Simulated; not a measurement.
# Zn2AgAu, PBE: a self-consistent calculation at fixed positions

Program: an electronic-structure code (development build), plane waves with its own PAW datasets. The cell is strained, with displaced atoms. It was generated, and needn't be a real material.

## Input

Lengths are in Å, energies in eV and positions fractional. Keys for the starting density, mixing and convergence are left out.

```yaml
crystal:
  lattice:
    - [0.011999, 3.141623, 3.126926]
    - [3.134656, 0.010894, 3.12803]
    - [3.13719, 3.145261, 0.008361]
  atoms:
    - { symbol: Zn, position: [0.228475, 0.26974, 0.259546] }
    - { symbol: Zn, position: [0.741099, 0.746061, 0.763272] }
    - { symbol: Ag, position: [0.997941, 0.030288, 0.989698] }
    - { symbol: Au, position: [0.502919, 0.493923, 0.509817] }
kpoints:
  mp_grid: { grid: [5, 5, 5], shift: [0.5, 0.0, 0.0] }
magnetization:
  spin_polarized: false
scf:
  occupations: { method: fermi_dirac }
  lower_state_search: "off"
hamiltonian:
  pseudopotentials: { kind: paw }
  xc: pbe
basis:
  ecutwfc: 420
```

## Result

- Free energy: -27378.4641 eV per cell, -6844.6160 eV per atom (its zero depends on the PAW datasets)
- Energy extrapolated to zero smearing: -27378.4447 eV per cell
- Valence electrons: 62
- k-points at the start of the run: 63
- Spin: not polarised

Electrons near each atom are the smooth valence density's integral over a sphere (radii in Å: Zn 1.40, Ag 1.40, Au 1.40). The spheres may overlap, only waves up to 11 Å⁻¹ are summed, and the values aren't ionic charges.

| Atom | Electrons |
|---|---|
| Zn 1 | 11.42 |
| Zn 2 | 11.42 |
| Ag 3 | 18.18 |
| Au 4 | 17.92 |

Long-wave Fourier components of the smooth valence density, as its integral over the cell times exp(-iG·r), in electrons:

| h k l | d, Å | Re | Im |
|---|---|---|---|
| 1 1 1 | 3.627 | 1.04 | -1.04 |
| 0 0 1 | 3.614 | 0.91 | 1.74 |
| 0 1 0 | 3.610 | -0.92 | -3.13 |
| 1 0 0 | 3.608 | 1.43 | 0.50 |
| 1 0 1 | 3.138 | 7.88 | -0.38 |
| 0 1 1 | 3.130 | 7.96 | 0.17 |
| 1 1 0 | 3.123 | 7.70 | -2.86 |
| 1 1 2 | 2.221 | 31.5 | -2.65 |
| 2 1 1 | 2.216 | 31.4 | -0.48 |
| 1 2 1 | 2.214 | 30.9 | -3.89 |
| 0 1 -1 | 2.211 | 31.0 | -1.27 |
| 1 -1 0 | 2.211 | 31.0 | 3.43 |
| 1 0 -1 | 2.208 | 31.2 | 2.15 |
| 2 1 2 | 1.895 | 1.74 | 0.52 |

This state isn't known to be the ground state.
